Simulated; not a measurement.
# TeK2Cl6, PBE: a self-consistent calculation at fixed positions

Program: an electronic-structure code (development build), plane waves with its own PAW datasets. The cell is disordered. It was generated, and needn't be a real material.

## Input

Lengths are in Å, energies in eV and positions fractional. Keys for the starting density, mixing and convergence are left out.

```yaml
crystal:
  lattice:
    - [6.433478, -0.522398, 0.984483]
    - [-0.530876, 5.655142, 2.041828]
    - [-1.701292, -0.771934, 6.776265]
  atoms:
    - { symbol: Te, position: [0.085788, 0.566511, 0.146875] }
    - { symbol: K, position: [0.672112, 0.821789, 0.823079] }
    - { symbol: K, position: [0.213083, 0.22032, 0.829981] }
    - { symbol: Cl, position: [0.636212, 0.293127, 0.121028] }
    - { symbol: Cl, position: [0.482767, 0.823862, 0.352351] }
    - { symbol: Cl, position: [0.179793, 0.766536, 0.648195] }
    - { symbol: Cl, position: [0.103151, 0.989821, 0.287693] }
    - { symbol: Cl, position: [0.549546, 0.292578, 0.483101] }
    - { symbol: Cl, position: [0.840839, 0.63979, 0.450052] }
kpoints:
  mp_grid: { grid: [3, 3, 3], shift: [0.5, 0.0, 0.5] }
magnetization:
  spin_polarized: false
scf:
  occupations: { method: fermi_dirac }
  lower_state_search: "off"
hamiltonian:
  pseudopotentials: { kind: paw }
  xc: pbe
basis:
  ecutwfc: 420
```

## Result

- Free energy: -16534.9459 eV per cell, -1837.2162 eV per atom (its zero depends on the PAW datasets)
- Energy extrapolated to zero smearing: -16534.7920 eV per cell
- Valence electrons: 76
- k-points at the start of the run: 14
- Spin: not polarised

Electrons near each atom are the smooth valence density's integral over a sphere (radii in Å: Te 1.40, K 1.40, Cl 1.28). The spheres may overlap, only waves up to 11 Å⁻¹ are summed, and the values aren't ionic charges.

| Atom | Electrons |
|---|---|
| Te 1 | 13.74 |
| K 2 | 7.79 |
| K 3 | 7.80 |
| Cl 4 | 6.08 |
| Cl 5 | 6.03 |
| Cl 6 | 6.14 |
| Cl 7 | 6.07 |
| Cl 8 | 6.07 |
| Cl 9 | 6.02 |

Long-wave Fourier components of the smooth valence density, as its integral over the cell times exp(-iG·r), in electrons:

| h k l | d, Å | Re | Im |
|---|---|---|---|
| 0 0 1 | 6.804 | -0.71 | -10.3 |
| 1 0 0 | 6.478 | 4.82 | -6.06 |
| 0 1 0 | 5.827 | -5.57 | 9.36 |
| 0 1 1 | 5.059 | -3.19 | 2.28 |
| 1 0 -1 | 4.837 | 6.50 | 2.74 |
| 1 0 1 | 4.558 | 6.40 | -9.05 |
| 1 -1 0 | 4.548 | -6.51 | -9.12 |
| 1 -1 -1 | 4.253 | 3.96 | -5.40 |
| 1 1 0 | 4.144 | -9.41 | 6.83 |
| 0 1 -1 | 3.983 | -5.31 | -12.9 |
| 1 1 1 | 3.765 | -2.81 | -1.20 |
| 1 -1 1 | 3.438 | -7.06 | 20.8 |
| 0 0 2 | 3.402 | -7.66 | -0.01 |
| 1 1 -1 | 3.350 | -10.3 | 9.39 |

This state isn't known to be the ground state.
